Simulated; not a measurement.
# F3LaH, PBE: a self-consistent calculation at fixed positions

Program: an electronic-structure code (development build), plane waves with its own PAW datasets. The cell is a crystal's, with a point defect. It was generated, and needn't be a real material.

## Input

Lengths are in Å, energies in eV and positions fractional. Keys for the starting density, mixing and convergence are left out.

```yaml
crystal:
  lattice:
    - [0.032405, 3.956962, 0.018741]
    - [3.895979, 0.032405, -0.040989]
    - [1.99995, 1.978334, -3.37533]
  atoms:
    - { symbol: F, position: [0.27005, 0.762451, 0.510142] }
    - { symbol: F, position: [0.737396, 0.242567, 0.493559] }
    - { symbol: La, position: [0.011183, 0.999195, 0.97186] }
    - { symbol: F, position: [0.512285, 0.508045, 0.027719] }
    - { symbol: H, position: [0.451296, 0.637143, 0.732258] }
kpoints:
  mp_grid: { grid: [5, 5, 5], shift: [0.0, 0.5, 0.0] }
magnetization:
  spin_polarized: false
scf:
  occupations: { method: gaussian, width: 0.0109 }
  lower_state_search: "off"
hamiltonian:
  pseudopotentials: { kind: paw }
  xc: pbe
basis:
  ecutwfc: 420
```

## Result

- Free energy: -8694.1528 eV per cell, -1738.8306 eV per atom (its zero depends on the PAW datasets)
- Energy extrapolated to zero smearing: -8694.1526 eV per cell
- Valence electrons: 33
- k-points at the start of the run: 63
- Spin: not polarised

Electrons near each atom are the smooth valence density's integral over a sphere (radii in Å: F 0.96, La 1.40, H 0.66). The spheres may overlap, only waves up to 11 Å⁻¹ are summed, and the values aren't ionic charges.

| Atom | Electrons |
|---|---|
| F 1 | 6.76 |
| F 2 | 6.73 |
| La 3 | 8.27 |
| F 4 | 6.73 |
| H 5 | 0.65 |

Long-wave Fourier components of the smooth valence density, as the integral over the cell of the density times exp(-iG·r), in electrons:

| h k l | d, Å | Re | Im |
|---|---|---|---|
| 1 0 0 | 3.425 | -2.56 | -0.01 |
| 0 1 1 | 3.402 | -2.56 | 1.80 |
| 1 0 1 | 3.396 | 1.34 | 1.25 |
| 0 0 1 | 3.364 | -1.17 | 0.58 |
| 0 1 0 | 3.340 | -0.63 | 0.73 |
| 1 1 1 | 2.799 | -1.45 | -0.19 |
| 1 -1 0 | 2.753 | -1.50 | 0.13 |
| 1 1 2 | 2.160 | 13.7 | -1.87 |
| 1 -1 -1 | 2.154 | 15.0 | 0.04 |
| 1 1 0 | 2.143 | 14.9 | -1.17 |
| 1 -1 1 | 2.108 | 14.0 | -0.73 |
| 2 0 1 | 1.978 | 12.6 | -1.47 |
| 0 1 2 | 1.961 | -0.78 | 1.73 |
| 1 0 -1 | 1.959 | -2.20 | -0.44 |

This state isn't known to be the ground state.
